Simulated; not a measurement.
# F6CoSn, r2SCAN +U: a self-consistent calculation at fixed positions

Program: an electronic-structure code (development build), plane waves with its own PAW datasets. The cell is strained, with displaced atoms. It was generated, and needn't be a real material.

## Input

Lengths are in Å, energies in eV and positions fractional. Keys for the starting density, mixing and convergence are left out.

```yaml
crystal:
  lattice:
    - [5.102512, 0.027676, 0.050151]
    - [-2.527288, 4.378079, -0.100079]
    - [0.028719, -3.00513, 4.41113]
  atoms:
    - { symbol: F, position: [0.451084, 0.227363, 0.235189] }
    - { symbol: F, position: [0.043174, 0.438797, 0.234235] }
    - { symbol: F, position: [0.77872, 0.753841, 0.269217] }
    - { symbol: F, position: [0.600739, 0.761355, 0.744012] }
    - { symbol: F, position: [0.969877, 0.529464, 0.747194] }
    - { symbol: F, position: [0.212104, 0.175394, 0.74149] }
    - { symbol: Co, position: [0.519319, 0.025524, 0.510893] }
    - { symbol: Sn, position: [0.000378, 0.971393, 0.998813] }
kpoints:
  mp_grid: { grid: [4, 5, 4], shift: [0.0, 0.0, 0.5] }
magnetization:
  spin_polarized: true
scf:
  occupations: { method: fermi_dirac, width: 0.0282 }
hamiltonian:
  pseudopotentials: { kind: paw }
  xc: r2scan
  hubbard:
    projectors: all-electron-ortho-atomic
    sites: [{ species: Co, l: d, u_eff: 3.43 }]
basis:
  ecutwfc: 500
```

## Result

- Free energy: -16028.7866 eV per cell, -2003.5983 eV per atom (its zero depends on the PAW datasets)
- Energy extrapolated to zero smearing: -16028.7866 eV per cell
- Valence electrons: 73
- k-points at the start of the run: 40
- Spin: collinear
- Total spin moment of the cell: about 3.0 μB

Electrons near each atom are the smooth valence density's integral over a sphere (radii in Å: F 0.96, Co 1.39, Sn 1.40). The spheres may overlap, only waves up to 11 Å⁻¹ are summed, and the values aren't ionic charges. The spin moments are the program's own, from other spheres that don't overlap.

| Atom | Electrons | Spin moment, μB |
|---|---|---|
| F 1 | 6.73 | 0.02 |
| F 2 | 6.76 | 0.01 |
| F 3 | 6.68 | 0.02 |
| F 4 | 6.78 | 0.01 |
| F 5 | 6.82 | 0.02 |
| F 6 | 6.73 | 0.02 |
| Co 7 | 15.57 | 2.70 |
| Sn 8 | 12.95 | 0.00 |

Eigenvalues of the Hubbard occupation matrices (spin up; spin down):

- Co 7 3d: 1.00 1.00 1.00 1.00 1.00; 0.01 0.05 0.06 1.00 1.00

Long-wave Fourier components of the smooth valence density, as the integral over the cell of the density times exp(-iG·r), in electrons:

| h k l | d, Å | Re | Im |
|---|---|---|---|
| 0 0 1 | 4.359 | -4.19 | 1.12 |
| 0 1 -1 | 4.206 | -0.63 | -0.41 |
| 1 0 0 | 4.198 | -0.20 | 3.03 |
| 1 -1 0 | 4.118 | 1.70 | -4.05 |
| 1 -1 1 | 3.705 | 16.3 | -0.80 |
| 1 0 -1 | 3.669 | 18.8 | -3.01 |
| 0 1 0 | 3.587 | 14.7 | -0.97 |
| 0 1 -2 | 2.667 | 27.6 | 0.57 |
| 1 0 1 | 2.631 | 21.5 | -1.76 |
| 1 -1 -1 | 2.579 | 21.0 | -1.32 |
| 1 1 -1 | 2.551 | 6.31 | -0.63 |
| 2 -1 0 | 2.551 | 5.73 | 1.42 |
| 1 -2 1 | 2.526 | 4.90 | 4.05 |
| 1 -1 2 | 2.282 | -8.64 | 2.34 |

This state isn't known to be the ground state.
